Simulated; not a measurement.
# S6Na2Ag2Bi4, r2SCAN: a self-consistent calculation at fixed positions

Program: an electronic-structure code (development build), plane waves with its own PAW datasets. The cell is a known structure type with other elements put in, at an estimated volume. It was generated, and needn't be a real material.

## Input

Lengths are in Å, energies in eV and positions fractional. Keys for the starting density, mixing and convergence are left out.

```yaml
crystal:
  lattice:
    - [7.763119, 0.0, 0.0]
    - [0.0, 3.998194, 0.0]
    - [-2.653829, 0.0, 10.510947]
  atoms:
    - { symbol: S, position: [0.04734, 0.25, 0.1522] }
    - { symbol: S, position: [0.95266, 0.75, 0.8478] }
    - { symbol: S, position: [0.20156, 0.25, 0.66381] }
    - { symbol: S, position: [0.79844, 0.75, 0.33619] }
    - { symbol: Na, position: [0.5955, 0.25, 0.8998] }
    - { symbol: Na, position: [0.4045, 0.75, 0.1002] }
    - { symbol: Ag, position: [0.04709, 0.25, 0.41366] }
    - { symbol: Ag, position: [0.95291, 0.75, 0.58634] }
    - { symbol: S, position: [0.69322, 0.25, 0.587] }
    - { symbol: S, position: [0.30678, 0.75, 0.413] }
    - { symbol: Bi, position: [0.53023, 0.25, 0.3434] }
    - { symbol: Bi, position: [0.46977, 0.75, 0.6566] }
    - { symbol: Bi, position: [0.18924, 0.25, 0.93262] }
    - { symbol: Bi, position: [0.81076, 0.75, 0.06738] }
kpoints:
  mp_grid: { grid: [3, 5, 2], shift: [0.5, 0.5, 0.0] }
magnetization:
  spin_polarized: false
scf:
  occupations: { method: fermi_dirac, width: 0.0325 }
  lower_state_search: "off"
hamiltonian:
  pseudopotentials: { kind: paw }
  xc: r2scan
basis:
  ecutwfc: 500
```

## Result

- Free energy: -73266.1361 eV per cell, -5233.2954 eV per atom (its zero depends on the PAW datasets)
- Energy extrapolated to zero smearing: -73266.1310 eV per cell
- Valence electrons: 152
- k-points at the start of the run: 12
- Spin: not polarised

Electrons near each atom are the smooth valence density's integral over a sphere (radii in Å: S 1.32, Na 1.40, Ag 1.40, Bi 1.40). The spheres may overlap, only waves up to 11 Å⁻¹ are summed, and the values aren't ionic charges.

| Atom | Electrons |
|---|---|
| S 1 | 5.23 |
| S 2 | 5.23 |
| S 3 | 5.26 |
| S 4 | 5.26 |
| Na 5 | 8.35 |
| Na 6 | 8.35 |
| Ag 7 | 17.94 |
| Ag 8 | 17.94 |
| S 9 | 5.27 |
| S 10 | 5.27 |
| Bi 11 | 12.67 |
| Bi 12 | 12.67 |
| Bi 13 | 12.75 |
| Bi 14 | 12.75 |

Long-wave Fourier components of the smooth valence density, as its integral over the cell times exp(-iG·r), in electrons:

| h k l | d, Å | Re | Im |
|---|---|---|---|
| 0 0 1 | 10.511 | -16.2 | 0.00 |
| 1 0 0 | 7.527 | 13.5 | 0.00 |
| 1 0 -1 | 6.982 | -13.7 | 0.00 |
| 1 0 1 | 5.514 | -6.65 | 0.00 |
| 0 0 2 | 5.255 | 23.5 | 0.00 |
| 1 0 -2 | 4.910 | 9.76 | 0.00 |
| 1 0 2 | 3.886 | 25.1 | 0.00 |
| 2 0 -1 | 3.855 | -30.0 | 0.00 |
| 2 0 0 | 3.764 | 27.7 | 0.00 |
| 0 1 1 | 3.737 | -10.6 | 0.00 |
| 0 1 -1 | 3.737 | 10.6 | 0.00 |
| 1 1 0 | 3.531 | -15.9 | 0.00 |
| 1 -1 0 | 3.531 | 15.9 | 0.00 |
| 1 0 -3 | 3.523 | -9.53 | 0.00 |

This state isn't known to be the ground state.
